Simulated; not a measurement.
# SOCH4, r2SCAN: a self-consistent calculation at fixed positions

Program: an electronic-structure code (development build), plane waves with its own PAW datasets. The system is an isolated atom, molecule or cluster in a periodic box.

## Input

Lengths are in Å, energies in eV and positions fractional. Keys for the starting density, mixing and convergence are left out.

```yaml
crystal:
  lattice:
    - [13.844918, 0.0, 0.0]
    - [0.0, 12.965412, 0.0]
    - [0.0, 0.0, 14.359087]
  atoms:
    - { symbol: S, position: [0.56696662, 0.488522525, 0.458416684] }
    - { symbol: O, position: [0.589795568, 0.561969459, 0.553159355] }
    - { symbol: C, position: [0.438954939, 0.5110058, 0.453522065] }
    - { symbol: H, position: [0.543451111, 0.532472191, 0.604484149] }
    - { symbol: H, position: [0.415375355, 0.545594607, 0.395515851] }
    - { symbol: H, position: [0.416912572, 0.559180041, 0.511944396] }
    - { symbol: H, position: [0.410204432, 0.438030541, 0.46276297] }
kpoints:
  mp_grid: { grid: [1, 1, 1], shift: [0.0, 0.0, 0.0] }
magnetization:
  spin_polarized: false
scf:
  occupations: { method: fermi_dirac, width: 0.0601 }
  lower_state_search: "off"
hamiltonian:
  pseudopotentials: { kind: paw }
  xc: r2scan
basis:
  ecutwfc: 500
```

## Result

- Free energy: -1788.4613 eV per cell, -255.4945 eV per atom (its zero depends on the PAW datasets)
- Energy extrapolated to zero smearing: -1788.4613 eV per cell
- Valence electrons: 20
- k-points at the start of the run: 1
- Spin: not polarised

Electrons near each atom are the smooth valence density's integral over a sphere (radii in Å: S 1.32, O 0.95, C 1.06, H 0.66). The spheres may overlap, only waves up to 11 Å⁻¹ are summed, and the values aren't ionic charges.

| Atom | Electrons |
|---|---|
| S 1 | 5.86 |
| O 2 | 5.81 |
| C 3 | 4.71 |
| H 4 | 0.87 |
| H 5 | 1.00 |
| H 6 | 0.87 |
| H 7 | 0.95 |

Long-wave Fourier components of the smooth valence density, as its integral over the cell times exp(-iG·r), in electrons:

| h k l | d, Å | Re | Im |
|---|---|---|---|
| 0 0 1 | 14.359 | -18.4 | -0.88 |
| 1 0 0 | 13.845 | -17.3 | 3.02 |
| 0 1 0 | 12.965 | -18.7 | 2.59 |
| 1 0 1 | 9.967 | 14.5 | -1.94 |
| 1 0 -1 | 9.967 | 17.3 | -3.62 |
| 0 1 1 | 9.623 | 16.4 | -1.41 |
| 0 1 -1 | 9.623 | 18.0 | -3.28 |
| 1 1 0 | 9.464 | 15.3 | -4.90 |
| 1 -1 0 | 9.464 | 17.1 | -0.54 |
| 1 1 1 | 7.902 | -12.1 | 3.08 |
| 1 1 -1 | 7.902 | -16.0 | 5.87 |
| 1 -1 1 | 7.902 | -15.2 | 0.17 |
| 1 -1 -1 | 7.902 | -16.3 | 0.92 |
| 0 0 2 | 7.179 | 14.3 | 1.41 |

This state isn't known to be the ground state.
